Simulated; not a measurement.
# Al4Nb2, r2SCAN: a self-consistent calculation at fixed positions

Program: an electronic-structure code (development build), plane waves with its own PAW datasets. The cell is a known structure type with other elements put in, then strained and with its atoms displaced. It was generated, and needn't be a real material.

## Input

Lengths are in Å, energies in eV and positions fractional. Keys for the starting density, mixing and convergence are left out.

```yaml
crystal:
  lattice:
    - [0.00513, 3.84, 3.646299]
    - [3.586645, 0.059682, 3.591747]
    - [3.644494, 3.843297, 0.001833]
  atoms:
    - { symbol: Al, position: [0.624091, 0.626333, 0.621109] }
    - { symbol: Al, position: [0.13928, 0.619363, 0.613108] }
    - { symbol: Al, position: [0.627458, 0.615095, 0.137652] }
    - { symbol: Al, position: [0.622386, 0.127005, 0.624065] }
    - { symbol: Nb, position: [0.991702, 0.004997, 0.000916] }
    - { symbol: Nb, position: [0.246149, 0.257278, 0.251476] }
kpoints:
  mp_grid: { grid: [4, 4, 4], shift: [0.5, 0.0, 0.5] }
magnetization:
  spin_polarized: false
scf:
  occupations: { method: gaussian, width: 0.2215 }
  lower_state_search: "off"
hamiltonian:
  pseudopotentials: { kind: paw }
  xc: r2scan
basis:
  ecutwfc: 500
```

## Result

- Free energy: -11290.6735 eV per cell, -1881.7789 eV per atom (its zero depends on the PAW datasets)
- Energy extrapolated to zero smearing: -11290.6374 eV per cell
- Valence electrons: 38
- k-points at the start of the run: 32
- Spin: not polarised

Electrons near each atom are the smooth valence density's integral over a sphere (radii in Å: Al 1.40, Nb 1.40). The spheres may overlap, only waves up to 11 Å⁻¹ are summed, and the values aren't ionic charges.

| Atom | Electrons |
|---|---|
| Al 1 | 2.40 |
| Al 2 | 2.41 |
| Al 3 | 2.41 |
| Al 4 | 2.43 |
| Nb 5 | 11.16 |
| Nb 6 | 11.16 |

Long-wave Fourier components of the smooth valence density, as its integral over the cell times exp(-iG·r), in electrons:

| h k l | d, Å | Re | Im |
|---|---|---|---|
| 0 0 1 | 4.270 | 7.00 | -7.54 |
| 1 1 1 | 4.269 | 7.55 | 7.45 |
| 1 0 0 | 4.265 | 7.39 | -6.89 |
| 0 1 0 | 4.180 | 6.69 | -7.61 |
| 1 0 1 | 3.811 | 0.20 | 0.27 |
| 1 1 0 | 3.618 | 0.12 | 0.35 |
| 0 1 1 | 3.612 | 0.18 | 0.15 |
| 1 1 2 | 2.644 | 11.5 | -0.12 |
| 2 1 1 | 2.644 | 11.5 | 0.36 |
| 0 1 -1 | 2.604 | 11.2 | -0.40 |
| 1 -1 0 | 2.600 | 11.2 | 0.88 |
| 1 0 -1 | 2.575 | 11.1 | 0.53 |
| 1 2 1 | 2.538 | 10.8 | -0.49 |
| 2 1 2 | 2.293 | 4.53 | -4.35 |

This state isn't known to be the ground state.
